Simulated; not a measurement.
# Ge4, r2SCAN: a self-consistent calculation at fixed positions

Program: an electronic-structure code (development build), plane waves with its own PAW datasets. The cell is a known structure type with other elements put in, at an estimated volume, with no exact symmetry. It was generated, and needn't be a real material.

## Input

Lengths are in Å, energies in eV and positions fractional. Keys for the starting density, mixing and convergence are left out.

```yaml
crystal:
  lattice:
    - [4.45177626, -0.04909514, -0.08078524]
    - [-0.04909514, 4.37571253, -0.11853702]
    - [-0.07746975, -0.11367167, 4.18619289]
  atoms:
    - { symbol: Ge, position: [0.009432, 0.54985, 0.473565] }
    - { symbol: Ge, position: [0.513215, 0.034885, 0.497478] }
    - { symbol: Ge, position: [0.989489, 0.972632, 0.978364] }
    - { symbol: Ge, position: [0.486911, 0.542705, 0.021113] }
kpoints:
  mp_grid: { grid: [4, 4, 4], shift: [0.5, 0.5, 0.0] }
magnetization:
  spin_polarized: false
scf:
  occupations: { method: fermi_dirac, width: 0.0439 }
  lower_state_search: "off"
hamiltonian:
  pseudopotentials: { kind: paw }
  xc: r2scan
basis:
  ecutwfc: 500
```

## Result

- Free energy: -17209.3498 eV per cell, -4302.3374 eV per atom (its zero depends on the PAW datasets)
- Energy extrapolated to zero smearing: -17209.3456 eV per cell
- Valence electrons: 56
- k-points at the start of the run: 32
- Spin: not polarised

Electrons near each atom are the smooth valence density's integral over a sphere (radii in Å: Ge 1.40). The spheres may overlap, only waves up to 11 Å⁻¹ are summed, and the values aren't ionic charges.

| Atom | Electrons |
|---|---|
| Ge 1 | 12.67 |
| Ge 2 | 12.65 |
| Ge 3 | 12.69 |
| Ge 4 | 12.65 |

Long-wave Fourier components of the smooth valence density, as its integral over the cell times exp(-iG·r), in electrons:

| h k l | d, Å | Re | Im |
|---|---|---|---|
| 1 0 0 | 4.449 | 0.04 | 0.09 |
| 0 1 0 | 4.370 | 0.52 | 6.01 |
| 0 0 1 | 4.179 | -0.03 | -2.00 |
| 1 -1 0 | 3.155 | -0.23 | -1.48 |
| 0 1 -1 | 3.107 | -0.74 | -0.56 |
| 1 0 -1 | 3.105 | 0.40 | -1.55 |
| 1 1 0 | 3.081 | 0.69 | 6.99 |
| 1 0 1 | 2.990 | -0.16 | 0.74 |
| 0 1 1 | 2.941 | 0.42 | 7.11 |
| 1 1 -1 | 2.560 | 33.1 | -6.77 |
| 1 -1 1 | 2.534 | 33.6 | 6.97 |
| 1 -1 -1 | 2.503 | 33.0 | 3.71 |
| 1 1 1 | 2.407 | 31.9 | -3.63 |
| 2 0 0 | 2.224 | 31.3 | 0.10 |

This state isn't known to be the ground state.
